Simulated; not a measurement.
# Be7, r2SCAN: a self-consistent calculation at fixed positions

Program: an electronic-structure code (development build), plane waves with its own PAW datasets. The cell is a crystal's, with a point defect. It was generated, and needn't be a real material.

## Input

Lengths are in Å, energies in eV and positions fractional. Keys for the starting density, mixing and convergence are left out.

```yaml
crystal:
  lattice:
    - [3.428117, 1.983469, -0.019048]
    - [-2.295376, 3.984197, 0.013181]
    - [1.120116, 1.988111, 3.593313]
  atoms:
    - { symbol: Be, position: [0.031592, 0.194728, 0.277985] }
    - { symbol: Be, position: [0.023958, 0.68049, 0.258262] }
    - { symbol: Be, position: [0.552724, 0.924649, 0.248476] }
    - { symbol: Be, position: [0.424136, 0.527896, 0.789467] }
    - { symbol: Be, position: [0.444053, 0.068667, 0.726414] }
    - { symbol: Be, position: [0.997031, 0.308212, 0.747296] }
    - { symbol: Be, position: [0.965858, 0.836676, 0.759403] }
kpoints:
  mp_grid: { grid: [5, 4, 5], shift: [0.5, 0.0, 0.5] }
magnetization:
  spin_polarized: false
scf:
  occupations: { method: fermi_dirac }
  lower_state_search: "off"
hamiltonian:
  pseudopotentials: { kind: paw }
  xc: r2scan
basis:
  ecutwfc: 500
```

## Result

- Free energy: -651.2583 eV per cell, -93.0369 eV per atom (its zero depends on the PAW datasets)
- Energy extrapolated to zero smearing: -651.2304 eV per cell
- Valence electrons: 14
- k-points at the start of the run: 51
- Spin: not polarised

Electrons near each atom are the smooth valence density's integral over a sphere (radii in Å: Be 1.31). The spheres may overlap, only waves up to 11 Å⁻¹ are summed, and the values aren't ionic charges.

| Atom | Electrons |
|---|---|
| Be 1 | 2.20 |
| Be 2 | 2.12 |
| Be 3 | 2.12 |
| Be 4 | 2.10 |
| Be 5 | 2.23 |
| Be 6 | 2.19 |
| Be 7 | 2.26 |

Long-wave Fourier components of the smooth valence density, as its integral over the cell times exp(-iG·r), in electrons:

| h k l | d, Å | Re | Im |
|---|---|---|---|
| 0 1 0 | 4.373 | 1.03 | 0.10 |
| 0 0 1 | 3.599 | -0.08 | 0.83 |
| 1 0 0 | 3.484 | 1.01 | -0.56 |
| 1 0 1 | 3.456 | 0.28 | -0.65 |
| 0 1 1 | 3.330 | 0.31 | -0.23 |
| 1 -1 0 | 2.942 | -0.14 | 0.48 |
| 1 1 1 | 2.938 | -0.14 | 0.75 |
| 1 1 0 | 2.550 | -0.42 | 0.11 |
| 1 -1 1 | 2.530 | 0.30 | 0.42 |
| 0 1 -1 | 2.434 | -0.35 | 0.20 |
| 0 2 1 | 2.194 | -0.10 | 0.17 |
| 0 2 0 | 2.186 | -0.02 | 0.06 |
| 1 -1 -1 | 2.088 | 0.01 | -0.03 |
| 1 1 2 | 2.075 | 0.00 | 0.02 |

This state isn't known to be the ground state.
